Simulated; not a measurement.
# SnTl2I6, r2SCAN: a self-consistent calculation at fixed positions

Program: an electronic-structure code (development build), plane waves with its own PAW datasets. The cell is a known structure type with other elements put in, at an estimated volume. It was generated, and needn't be a real material.

## Input

Lengths are in Å, energies in eV and positions fractional. Keys for the starting density, mixing and convergence are left out.

```yaml
crystal:
  lattice:
    - [0.0, 5.646624, 5.646624]
    - [5.646624, 0.0, 5.646624]
    - [5.646624, 5.646624, 0.0]
  atoms:
    - { symbol: Sn, position: [0.0, 0.0, 0.0] }
    - { symbol: Tl, position: [0.25, 0.25, 0.25] }
    - { symbol: Tl, position: [0.75, 0.75, 0.75] }
    - { symbol: I, position: [0.755, 0.245, 0.245] }
    - { symbol: I, position: [0.245, 0.755, 0.245] }
    - { symbol: I, position: [0.245, 0.755, 0.755] }
    - { symbol: I, position: [0.755, 0.245, 0.755] }
    - { symbol: I, position: [0.245, 0.245, 0.755] }
    - { symbol: I, position: [0.755, 0.755, 0.245] }
kpoints:
  mp_grid: { grid: [3, 3, 3], shift: [0.0, 0.0, 0.0] }
magnetization:
  spin_polarized: false
scf:
  occupations: { method: fermi_dirac, width: 0.0142 }
  lower_state_search: "off"
hamiltonian:
  pseudopotentials: { kind: paw }
  xc: r2scan
basis:
  ecutwfc: 500
```

## Result

- Free energy: -74128.4443 eV per cell, -8236.4938 eV per atom (its zero depends on the PAW datasets)
- Energy extrapolated to zero smearing: -74128.4443 eV per cell
- Valence electrons: 142
- k-points at the start of the run: 4
- Spin: not polarised

Electrons near each atom are the smooth valence density's integral over a sphere (radii in Å: Sn 1.40, Tl 1.40, I 1.40). The spheres may overlap, only waves up to 11 Å⁻¹ are summed, and the values aren't ionic charges.

| Atom | Electrons |
|---|---|
| Sn 1 | 12.24 |
| Tl 2 | 11.07 |
| Tl 3 | 11.07 |
| I 4 | 15.14 |
| I 5 | 15.14 |
| I 6 | 15.14 |
| I 7 | 15.14 |
| I 8 | 15.14 |
| I 9 | 15.14 |

Long-wave Fourier components of the smooth valence density, as its integral over the cell times exp(-iG·r), in electrons:

| h k l | d, Å | Re | Im |
|---|---|---|---|
| 0 0 1 | 6.520 | 14.9 | 0.00 |
| 0 1 0 | 6.520 | 14.9 | 0.00 |
| 1 0 0 | 6.520 | 14.9 | 0.00 |
| 1 1 1 | 6.520 | 14.9 | 0.00 |
| 0 1 1 | 5.647 | 19.4 | 0.00 |
| 1 0 1 | 5.647 | 19.4 | 0.00 |
| 1 1 0 | 5.647 | 19.4 | 0.00 |
| 1 2 1 | 3.993 | 2.43 | 0.00 |
| 2 1 1 | 3.993 | 2.43 | 0.00 |
| 0 1 -1 | 3.993 | 2.43 | 0.00 |
| 1 0 -1 | 3.993 | 2.43 | 0.00 |
| 1 1 2 | 3.993 | 2.43 | 0.00 |
| 1 -1 0 | 3.993 | 2.43 | 0.00 |
| 0 1 2 | 3.405 | 8.21 | 0.00 |

This state isn't known to be the ground state.
